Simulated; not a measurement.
# Ag2TaMgSb2, r2SCAN: a self-consistent calculation at fixed positions

Program: an electronic-structure code (development build), plane waves with its own PAW datasets. The cell is a crystal's, with a point defect. It was generated, and needn't be a real material.

## Input

Lengths are in Å, energies in eV and positions fractional. Keys for the starting density, mixing and convergence are left out.

```yaml
crystal:
  lattice:
    - [-3.438816, 6.870903, 3.410961]
    - [3.429656, -0.012701, 3.427203]
    - [3.38794, 3.395506, 0.029016]
  atoms:
    - { symbol: Ag, position: [0.08623, 0.459911, 0.228132] }
    - { symbol: Ag, position: [0.62089, 0.951864, 0.200286] }
    - { symbol: Ta, position: [0.251862, 0.749816, 0.501107] }
    - { symbol: Mg, position: [0.74794, 0.224872, 0.491032] }
    - { symbol: Sb, position: [0.991471, 0.049786, 0.974053] }
    - { symbol: Sb, position: [0.49776, 0.471091, 0.993928] }
kpoints:
  mp_grid: { grid: [3, 5, 5], shift: [0.0, 0.0, 0.5] }
magnetization:
  spin_polarized: false
scf:
  occupations: { method: fermi_dirac }
  lower_state_search: "off"
hamiltonian:
  pseudopotentials: { kind: paw }
  xc: r2scan
basis:
  ecutwfc: 500
```

## Result

- Free energy: -40073.3457 eV per cell, -6678.8910 eV per atom (its zero depends on the PAW datasets)
- Energy extrapolated to zero smearing: -40073.2580 eV per cell
- Valence electrons: 91
- k-points at the start of the run: 38
- Spin: not polarised

Electrons near each atom are the smooth valence density's integral over a sphere (radii in Å: Ag 1.40, Ta 1.40, Mg 1.40, Sb 1.40). The spheres may overlap, only waves up to 11 Å⁻¹ are summed, and the values aren't ionic charges.

| Atom | Electrons |
|---|---|
| Ag 1 | 18.16 |
| Ag 2 | 18.19 |
| Ta 3 | 10.71 |
| Mg 4 | 8.78 |
| Sb 5 | 13.04 |
| Sb 6 | 13.05 |

Long-wave Fourier components of the smooth valence density, as its integral over the cell times exp(-iG·r), in electrons:

| h k l | d, Å | Re | Im |
|---|---|---|---|
| 1 0 0 | 7.904 | 2.05 | 1.31 |
| 0 1 0 | 4.122 | 0.65 | -3.81 |
| 0 1 1 | 4.113 | 1.36 | -3.35 |
| 1 0 1 | 4.095 | 1.05 | 2.27 |
| 1 -1 0 | 3.965 | -13.2 | 26.9 |
| 2 0 0 | 3.952 | 13.0 | -26.4 |
| 1 1 1 | 3.945 | 9.56 | 29.1 |
| 0 0 1 | 3.901 | 11.7 | -26.8 |
| 2 0 1 | 3.418 | 9.95 | -9.36 |
| 1 -1 -1 | 3.411 | 9.23 | -12.5 |
| 1 1 0 | 3.408 | 8.20 | 10.6 |
| 2 -1 0 | 3.156 | -7.80 | 4.90 |
| 2 1 1 | 3.140 | 0.25 | -0.83 |
| 1 0 -1 | 3.104 | -3.59 | 2.69 |

This state isn't known to be the ground state.
